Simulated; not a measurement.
# La4Pb2Zn10, r2SCAN: a self-consistent calculation at fixed positions

Program: an electronic-structure code (development build), plane waves with its own PAW datasets. The cell matches entry 4335666 of the Crystallography Open Database, at 0.973 times its volume per atom.

## Input

Lengths are in Å, energies in eV and positions fractional. Keys for the starting density, mixing and convergence are left out.

```yaml
crystal:
  lattice:
    - [4.513963, 0.0, 0.0]
    - [2.256982, -8.342805, 0.0]
    - [0.0, 0.0, -9.089467]
  atoms:
    - { symbol: La, position: [0.7941, 0.4118, 0.75] }
    - { symbol: La, position: [0.2059, 0.5882, 0.25] }
    - { symbol: La, position: [0.0, 0.0, 0.0] }
    - { symbol: La, position: [0.0, 0.0, 0.5] }
    - { symbol: Pb, position: [0.44414, 0.11172, 0.75] }
    - { symbol: Pb, position: [0.55586, 0.88828, 0.25] }
    - { symbol: Zn, position: [0.18537, 0.62926, 0.89151] }
    - { symbol: Zn, position: [0.81463, 0.37074, 0.39151] }
    - { symbol: Zn, position: [0.81463, 0.37074, 0.10849] }
    - { symbol: Zn, position: [0.18537, 0.62926, 0.60849] }
    - { symbol: Zn, position: [0.34295, 0.3141, 0.98612] }
    - { symbol: Zn, position: [0.65705, 0.6859, 0.48612] }
    - { symbol: Zn, position: [0.65705, 0.6859, 0.01388] }
    - { symbol: Zn, position: [0.34295, 0.3141, 0.51388] }
    - { symbol: Zn, position: [0.60411, 0.79178, 0.75] }
    - { symbol: Zn, position: [0.39589, 0.20822, 0.25] }
kpoints:
  mp_grid: { grid: [4, 2, 2], shift: [0.0, 0.5, 0.5] }
magnetization:
  spin_polarized: false
scf:
  occupations: { method: fermi_dirac }
  lower_state_search: "off"
hamiltonian:
  pseudopotentials: { kind: paw }
  xc: r2scan
basis:
  ecutwfc: 500
```

## Result

- Free energy: -82164.8453 eV per cell, -5135.3028 eV per atom (its zero depends on the PAW datasets)
- Energy extrapolated to zero smearing: -82164.7581 eV per cell
- Valence electrons: 192
- k-points at the start of the run: 4
- Spin: not polarised

Electrons near each atom are the smooth valence density's integral over a sphere (radii in Å: La 1.40, Pb 1.40, Zn 1.40). The spheres may overlap, only waves up to 11 Å⁻¹ are summed, and the values aren't ionic charges.

| Atom | Electrons |
|---|---|
| La 1 | 8.25 |
| La 2 | 8.25 |
| La 3 | 8.12 |
| La 4 | 8.12 |
| Pb 5 | 12.33 |
| Pb 6 | 12.33 |
| Zn 7 | 11.38 |
| Zn 8 | 11.38 |
| Zn 9 | 11.38 |
| Zn 10 | 11.38 |
| Zn 11 | 11.42 |
| Zn 12 | 11.42 |
| Zn 13 | 11.42 |
| Zn 14 | 11.42 |
| Zn 15 | 11.28 |
| Zn 16 | 11.28 |

Long-wave Fourier components of the smooth valence density, as its integral over the cell times exp(-iG·r), in electrons:

| h k l | d, Å | Re | Im |
|---|---|---|---|
| 0 1 0 | 8.343 | -21.0 | 0.00 |
| 0 1 1 | 6.146 | -13.3 | 0.00 |
| 0 1 -1 | 6.146 | 13.3 | 0.00 |
| 0 0 2 | 4.545 | 7.03 | 0.00 |
| 1 0 0 | 4.357 | -24.8 | 0.00 |
| 1 1 0 | 4.357 | -24.8 | 0.00 |
| 0 2 0 | 4.171 | -25.2 | 0.00 |
| 0 1 2 | 3.991 | -18.4 | 0.00 |
| 0 1 -2 | 3.991 | -18.4 | 0.00 |
| 1 0 1 | 3.929 | 8.79 | 0.00 |
| 1 0 -1 | 3.929 | -8.79 | 0.00 |
| 1 1 1 | 3.929 | -8.79 | 0.00 |
| 1 1 -1 | 3.929 | 8.79 | 0.00 |
| 0 2 1 | 3.791 | 20.5 | 0.00 |

This state isn't known to be the ground state.
